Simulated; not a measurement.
# O6La2Co2, r2SCAN: a self-consistent calculation at fixed positions

Program: an electronic-structure code (development build), plane waves with its own PAW datasets. The cell is strained, with displaced atoms. It was generated, and needn't be a real material.

## Input

Lengths are in Å, energies in eV and positions fractional. Keys for the starting density, mixing and convergence are left out.

```yaml
crystal:
  lattice:
    - [2.648507, 2.826284, 3.913714]
    - [2.599397, -2.557692, 3.756121]
    - [5.460317, 0.048472, -0.048584]
  atoms:
    - { symbol: O, position: [0.730343, 0.286992, 0.227005] }
    - { symbol: O, position: [0.300529, 0.716786, 0.765605] }
    - { symbol: La, position: [0.246135, 0.781893, 0.210021] }
    - { symbol: La, position: [0.754029, 0.20812, 0.724674] }
    - { symbol: O, position: [0.206317, 0.190666, 0.77989] }
    - { symbol: O, position: [0.771242, 0.809915, 0.69869] }
    - { symbol: O, position: [0.696648, 0.792736, 0.191023] }
    - { symbol: O, position: [0.266883, 0.247699, 0.244944] }
    - { symbol: Co, position: [0.546965, 0.041311, 0.461661], spin: 3.0 }
    - { symbol: Co, position: [0.938269, 0.539779, 0.998715], spin: 3.0 }
kpoints:
  mp_grid: { grid: [4, 4, 4], shift: [0.0, 0.0, 0.0] }
magnetization:
  spin_polarized: true
scf:
  occupations: { method: fermi_dirac }
hamiltonian:
  pseudopotentials: { kind: paw }
  xc: r2scan
basis:
  ecutwfc: 500
```

## Result

- Free energy: -26209.4738 eV per cell, -2620.9474 eV per atom (its zero depends on the PAW datasets)
- Energy extrapolated to zero smearing: -26209.4428 eV per cell
- Valence electrons: 92
- k-points at the start of the run: 36
- Spin: collinear
- Total spin moment of the cell: about 3.8 μB

Electrons near each atom are the smooth valence density's integral over a sphere (radii in Å: O 0.95, La 1.40, Co 1.39). The spheres may overlap, only waves up to 11 Å⁻¹ are summed, and the values aren't ionic charges. The spin moments are the program's own, from other spheres that don't overlap.

| Atom | Electrons | Spin moment, μB |
|---|---|---|
| O 1 | 5.92 | 0.21 |
| O 2 | 5.64 | 0.03 |
| La 3 | 8.24 | 0.00 |
| La 4 | 8.34 | 0.00 |
| O 5 | 5.72 | 0.10 |
| O 6 | 5.92 | 0.04 |
| O 7 | 5.86 | 0.05 |
| O 8 | 5.67 | 0.04 |
| Co 9 | 18.17 | 2.21 |
| Co 10 | 18.06 | 0.72 |

Long-wave Fourier components of the smooth valence density, as the integral over the cell of the density times exp(-iG·r), in electrons:

| h k l | d, Å | Re | Im |
|---|---|---|---|
| 1 0 0 | 4.535 | -2.59 | 9.61 |
| 0 0 1 | 4.533 | 3.82 | -3.07 |
| 1 1 1 | 4.377 | -1.94 | -6.82 |
| 0 1 0 | 4.294 | 5.89 | -0.22 |
| 1 0 1 | 3.868 | 23.8 | 4.72 |
| 1 1 0 | 3.853 | -22.8 | 4.14 |
| 0 1 1 | 3.792 | -26.5 | 7.51 |
| 1 0 -1 | 2.798 | 19.8 | -6.40 |
| 2 1 1 | 2.751 | -16.6 | -10.3 |
| 1 1 2 | 2.728 | -22.2 | 1.36 |
| 0 1 -1 | 2.709 | -19.6 | 7.00 |
| 1 -1 0 | 2.688 | -19.1 | -3.22 |
| 1 2 1 | 2.617 | 19.3 | -11.3 |
| 2 1 0 | 2.372 | -7.84 | -13.9 |

This state isn't known to be the ground state.
